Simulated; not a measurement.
# K2Sb2Cd2, PBE: a self-consistent calculation at fixed positions

Program: an electronic-structure code (development build), plane waves with its own PAW datasets. The cell is a known structure type with other elements put in, at an estimated volume. It was generated, and needn't be a real material.

## Input

Lengths are in Å, energies in eV and positions fractional. Keys for the starting density, mixing and convergence are left out.

```yaml
crystal:
  lattice:
    - [4.874654, 0.0, 0.0]
    - [0.0, 4.874654, 0.0]
    - [0.0, 0.0, 8.55197]
  atoms:
    - { symbol: K, position: [0.0, 0.5, 0.656] }
    - { symbol: K, position: [0.5, 0.0, 0.344] }
    - { symbol: Sb, position: [0.0, 0.5, 0.196] }
    - { symbol: Sb, position: [0.5, 0.0, 0.804] }
    - { symbol: Cd, position: [0.0, 0.0, 0.0] }
    - { symbol: Cd, position: [0.5, 0.5, 0.0] }
kpoints:
  mp_grid: { grid: [4, 4, 2], shift: [0.0, 0.0, 0.5] }
magnetization:
  spin_polarized: false
scf:
  occupations: { method: fermi_dirac }
  lower_state_search: "off"
hamiltonian:
  pseudopotentials: { kind: paw }
  xc: pbe
basis:
  ecutwfc: 420
```

## Result

- Free energy: -32555.7990 eV per cell, -5425.9665 eV per atom (its zero depends on the PAW datasets)
- Energy extrapolated to zero smearing: -32555.7828 eV per cell
- Valence electrons: 88
- k-points at the start of the run: 6
- Spin: not polarised

Electrons near each atom are the smooth valence density's integral over a sphere (radii in Å: K 1.40, Sb 1.40, Cd 1.40). The spheres may overlap, only waves up to 11 Å⁻¹ are summed, and the values aren't ionic charges.

| Atom | Electrons |
|---|---|
| K 1 | 7.82 |
| K 2 | 7.82 |
| Sb 3 | 13.14 |
| Sb 4 | 13.14 |
| Cd 5 | 18.70 |
| Cd 6 | 18.70 |

Long-wave Fourier components of the smooth valence density, as the integral over the cell of the density times exp(-iG·r), in electrons:

| h k l | d, Å | Re | Im |
|---|---|---|---|
| 0 0 1 | 8.552 | 38.0 | 0.00 |
| 0 0 2 | 4.276 | 9.57 | 0.00 |
| 0 1 1 | 4.235 | 0.00 | 10.7 |
| 0 1 -1 | 4.235 | 0.00 | -10.7 |
| 1 0 1 | 4.235 | 0.00 | -10.7 |
| 1 0 -1 | 4.235 | 0.00 | 10.7 |
| 1 1 0 | 3.447 | -1.85 | 0.00 |
| 1 -1 0 | 3.447 | -1.85 | 0.00 |
| 0 1 2 | 3.215 | 0.00 | 21.6 |
| 0 1 -2 | 3.215 | 0.00 | -21.6 |
| 1 0 2 | 3.215 | 0.00 | -21.6 |
| 1 0 -2 | 3.215 | 0.00 | 21.6 |
| 1 1 1 | 3.197 | 27.8 | 0.00 |
| 1 1 -1 | 3.197 | 27.8 | 0.00 |

This state isn't known to be the ground state.
